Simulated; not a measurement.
# Rh6As3Yb, a composed functional: a self-consistent calculation at fixed positions

Program: an electronic-structure code (development build), plane waves with its own PAW datasets. The cell is a crystal's, with a point defect. It was generated, and needn't be a real material.

## Input

Lengths are in Å, energies in eV and positions fractional. Keys for the starting density, mixing and convergence are left out.

```yaml
crystal:
  lattice:
    - [7.298095, 0.123774, -0.111148]
    - [-3.541856, 6.375331, -0.109833]
    - [-0.057903, -0.0995, 3.918171]
  atoms:
    - { symbol: Rh, position: [0.195938, 0.798284, 0.497841] }
    - { symbol: Rh, position: [0.606709, 0.80016, 0.484774] }
    - { symbol: Rh, position: [0.199718, 0.404958, 0.504502] }
    - { symbol: As, position: [0.811919, 0.184779, 0.504339] }
    - { symbol: As, position: [0.375073, 0.190893, 0.498485] }
    - { symbol: As, position: [0.812225, 0.624312, 0.496101] }
    - { symbol: Yb, position: [0.008415, 0.005395, 0.00013] }
    - { symbol: Rh, position: [0.532367, 0.462679, 0.002032] }
    - { symbol: Rh, position: [0.923761, 0.462354, 0.989148] }
    - { symbol: Rh, position: [0.540574, 0.06416, 0.003935] }
kpoints:
  mp_grid: { grid: [3, 3, 5], shift: [0.0, 0.0, 0.0] }
magnetization:
  spin_polarized: false
scf:
  occupations: { method: fermi_dirac }
  lower_state_search: "off"
hamiltonian:
  pseudopotentials: { kind: paw }
  xc: { exchange: { pbe: 0.6, rpw86: 0.4 }, correlation: lda }
basis:
  ecutwfc: 420
```

## Result

- Free energy: -67450.3094 eV per cell, -6745.0309 eV per atom (its zero depends on the PAW datasets)
- Energy extrapolated to zero smearing: -67450.1391 eV per cell
- Valence electrons: 171
- k-points at the start of the run: 23
- Spin: not polarised

Electrons near each atom are the smooth valence density's integral over a sphere (radii in Å: Rh 1.40, As 1.40, Yb 1.40). The spheres may overlap, only waves up to 11 Å⁻¹ are summed, and the values aren't ionic charges.

| Atom | Electrons |
|---|---|
| Rh 1 | 16.16 |
| Rh 2 | 16.22 |
| Rh 3 | 16.18 |
| As 4 | 14.30 |
| As 5 | 14.29 |
| As 6 | 14.35 |
| Yb 7 | 22.04 |
| Rh 8 | 16.16 |
| Rh 9 | 16.18 |
| Rh 10 | 16.15 |

Long-wave Fourier components of the smooth valence density, as its integral over the cell times exp(-iG·r), in electrons:

| h k l | d, Å | Re | Im |
|---|---|---|---|
| 1 0 0 | 6.434 | 4.01 | 8.81 |
| 0 1 0 | 6.428 | 3.34 | -8.78 |
| 1 -1 0 | 6.257 | 4.01 | -8.09 |
| 0 0 1 | 3.913 | -15.9 | -0.74 |
| 1 1 0 | 3.748 | -5.86 | -0.15 |
| 2 -1 0 | 3.646 | -6.88 | -2.64 |
| 1 -2 0 | 3.643 | -6.44 | 1.27 |
| 1 0 -1 | 3.421 | 5.45 | 10.4 |
| 0 1 -1 | 3.420 | 5.61 | -12.8 |
| 1 -1 -1 | 3.318 | 5.98 | -11.5 |
| 1 -1 1 | 3.317 | 6.31 | -13.8 |
| 1 0 1 | 3.271 | 6.34 | 14.2 |
| 0 1 1 | 3.270 | 9.05 | -14.9 |
| 2 0 0 | 3.217 | 13.4 | -2.36 |

This state isn't known to be the ground state.
